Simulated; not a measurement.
# Cr2O8V2, r2SCAN: a self-consistent calculation at fixed positions

Program: an electronic-structure code (development build), plane waves with its own PAW datasets. The cell is strained, with displaced atoms. It was generated, and needn't be a real material.

## Input

Lengths are in Å, energies in eV and positions fractional. Keys for the starting density, mixing and convergence are left out.

```yaml
crystal:
  lattice:
    - [2.67348998, 4.12499113, 0.03836614]
    - [2.585714, -4.06544718, -0.00913282]
    - [-0.03138067, -0.03458836, -5.78674039]
  atoms:
    - { symbol: Cr, position: [0.99218034, 0.00478297, 0.01203289] }
    - { symbol: Cr, position: [0.98330759, 0.99326942, 0.49852851] }
    - { symbol: O, position: [0.24493234, 0.75362024, 0.96563572] }
    - { symbol: O, position: [0.76457349, 0.26431541, 0.47063911] }
    - { symbol: O, position: [0.76308283, 0.23219949, 0.03170932] }
    - { symbol: O, position: [0.25041318, 0.75210889, 0.51536818] }
    - { symbol: O, position: [0.73618894, 0.77374014, 0.75873148] }
    - { symbol: O, position: [0.25212676, 0.21124208, 0.26697457] }
    - { symbol: O, position: [0.76460978, 0.7332189, 0.25520758] }
    - { symbol: O, position: [0.21767149, 0.28049652, 0.74574347] }
    - { symbol: V, position: [0.38001863, 0.67094041, 0.7556334] }
    - { symbol: V, position: [0.66843426, 0.36545036, 0.24375665] }
kpoints:
  mp_grid: { grid: [4, 4, 3], shift: [0.0, 0.0, 0.5] }
magnetization:
  spin_polarized: false
scf:
  occupations: { method: fermi_dirac, width: 0.0138 }
  lower_state_search: "off"
hamiltonian:
  pseudopotentials: { kind: paw }
  xc: r2scan
basis:
  ecutwfc: 500
```

## Result

- Free energy: -17149.7124 eV per cell, -1429.1427 eV per atom (its zero depends on the PAW datasets)
- Energy extrapolated to zero smearing: -17149.7097 eV per cell
- Valence electrons: 102
- k-points at the start of the run: 26
- Spin: not polarised

Electrons near each atom are the smooth valence density's integral over a sphere (radii in Å: Cr 1.40, O 0.95, V 1.40). The spheres may overlap, only waves up to 11 Å⁻¹ are summed, and the values aren't ionic charges.

| Atom | Electrons |
|---|---|
| Cr 1 | 14.29 |
| Cr 2 | 14.26 |
| O 3 | 5.95 |
| O 4 | 5.93 |
| O 5 | 5.96 |
| O 6 | 5.80 |
| O 7 | 5.97 |
| O 8 | 5.79 |
| O 9 | 5.95 |
| O 10 | 5.83 |
| V 11 | 16.39 |
| V 12 | 16.17 |

Long-wave Fourier components of the smooth valence density, as its integral over the cell times exp(-iG·r), in electrons:

| h k l | d, Å | Re | Im |
|---|---|---|---|
| 0 0 1 | 5.786 | 0.01 | -1.38 |
| 1 0 0 | 4.469 | 12.1 | 3.52 |
| 0 1 0 | 4.381 | 11.6 | 1.68 |
| 1 -1 0 | 4.094 | 15.1 | 3.32 |
| 1 0 -1 | 3.564 | -17.8 | 3.37 |
| 1 0 1 | 3.511 | 17.1 | -2.53 |
| 0 1 -1 | 3.497 | 18.5 | 0.02 |
| 0 1 1 | 3.488 | -17.3 | -0.16 |
| 1 -1 -1 | 3.361 | 21.0 | 1.14 |
| 1 -1 1 | 3.324 | -21.9 | 0.91 |
| 0 0 2 | 2.893 | 0.95 | 1.09 |
| 1 1 0 | 2.629 | 31.2 | -3.96 |
| 1 0 -2 | 2.446 | 22.6 | 0.78 |
| 2 -1 0 | 2.445 | 28.0 | 0.55 |

This state isn't known to be the ground state.
